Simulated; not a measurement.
# Pt2Ir4, HSE06: a self-consistent calculation at fixed positions

Program: an electronic-structure code (development build), plane waves with its own PAW datasets. The cell is a known structure type with other elements put in, at an estimated volume. It was generated, and needn't be a real material.

## Input

Lengths are in Å, energies in eV and positions fractional. Keys for the starting density, mixing and convergence are left out.

```yaml
crystal:
  lattice:
    - [5.00438082, 0.0, 0.0]
    - [0.0, 5.0612741, 0.0]
    - [0.0, 0.0, 3.50061191]
  atoms:
    - { symbol: Pt, position: [0.0, 0.0, 0.0] }
    - { symbol: Pt, position: [0.5, 0.5, 0.5] }
    - { symbol: Ir, position: [0.29, 0.31, 0.0], spin: 0.7 }
    - { symbol: Ir, position: [0.71, 0.69, 0.0], spin: -0.7 }
    - { symbol: Ir, position: [0.79, 0.19, 0.5], spin: 0.7 }
    - { symbol: Ir, position: [0.21, 0.81, 0.5], spin: -0.7 }
  symmetry: { detect: false, time_reversal: true }
kpoints:
  mp_grid: { grid: [2, 2, 3], shift: [0, 0, 0] }
magnetization:
  spin_polarized: true
scf:
  occupations: { method: fermi_dirac, width: 0.0832 }
hamiltonian:
  pseudopotentials: { kind: paw }
  xc: hse06
basis:
  ecutwfc: 420
```

## Result

- Free energy: -72777.2067 eV per cell, -12129.5344 eV per atom (its zero depends on the PAW datasets)
- Energy extrapolated to zero smearing: -72777.1890 eV per cell
- Valence electrons: 104
- k-points at the start of the run: 8
- Spin: collinear
- Total spin moment of the cell: about 0.0 μB

Electrons near each atom are the smooth valence density's integral over a sphere (radii in Å: Pt 1.40, Ir 1.40). The spheres may overlap, only waves up to 11 Å⁻¹ are summed, and the values aren't ionic charges. The spin moments are the program's own, from other spheres that don't overlap.

| Atom | Electrons | Spin moment, μB |
|---|---|---|
| Pt 1 | 19.20 | -0.11 |
| Pt 2 | 19.20 | 0.11 |
| Ir 3 | 16.93 | -0.20 |
| Ir 4 | 16.93 | -0.20 |
| Ir 5 | 16.93 | 0.20 |
| Ir 6 | 16.93 | 0.20 |

Long-wave Fourier components of the smooth valence density, as its integral over the cell times exp(-iG·r), in electrons:

| h k l | d, Å | Re | Im |
|---|---|---|---|
| 1 1 0 | 3.559 | 28.9 | 0.00 |
| 1 -1 0 | 3.559 | 28.9 | 0.00 |
| 0 1 1 | 2.879 | 6.64 | 0.00 |
| 0 1 -1 | 2.879 | 6.64 | 0.00 |
| 1 0 1 | 2.869 | 11.1 | 0.00 |
| 1 0 -1 | 2.869 | 11.1 | 0.00 |
| 0 2 0 | 2.531 | -5.97 | 0.00 |
| 2 0 0 | 2.502 | -10.6 | 0.00 |
| 1 1 1 | 2.495 | -29.1 | 0.00 |
| 1 1 -1 | 2.495 | -29.1 | 0.00 |
| 1 -1 1 | 2.495 | 29.1 | 0.00 |
| 1 -1 -1 | 2.495 | 29.1 | 0.00 |
| 1 2 0 | 2.258 | 18.7 | 0.00 |
| 1 -2 0 | 2.258 | -18.7 | 0.00 |

This state isn't known to be the ground state.
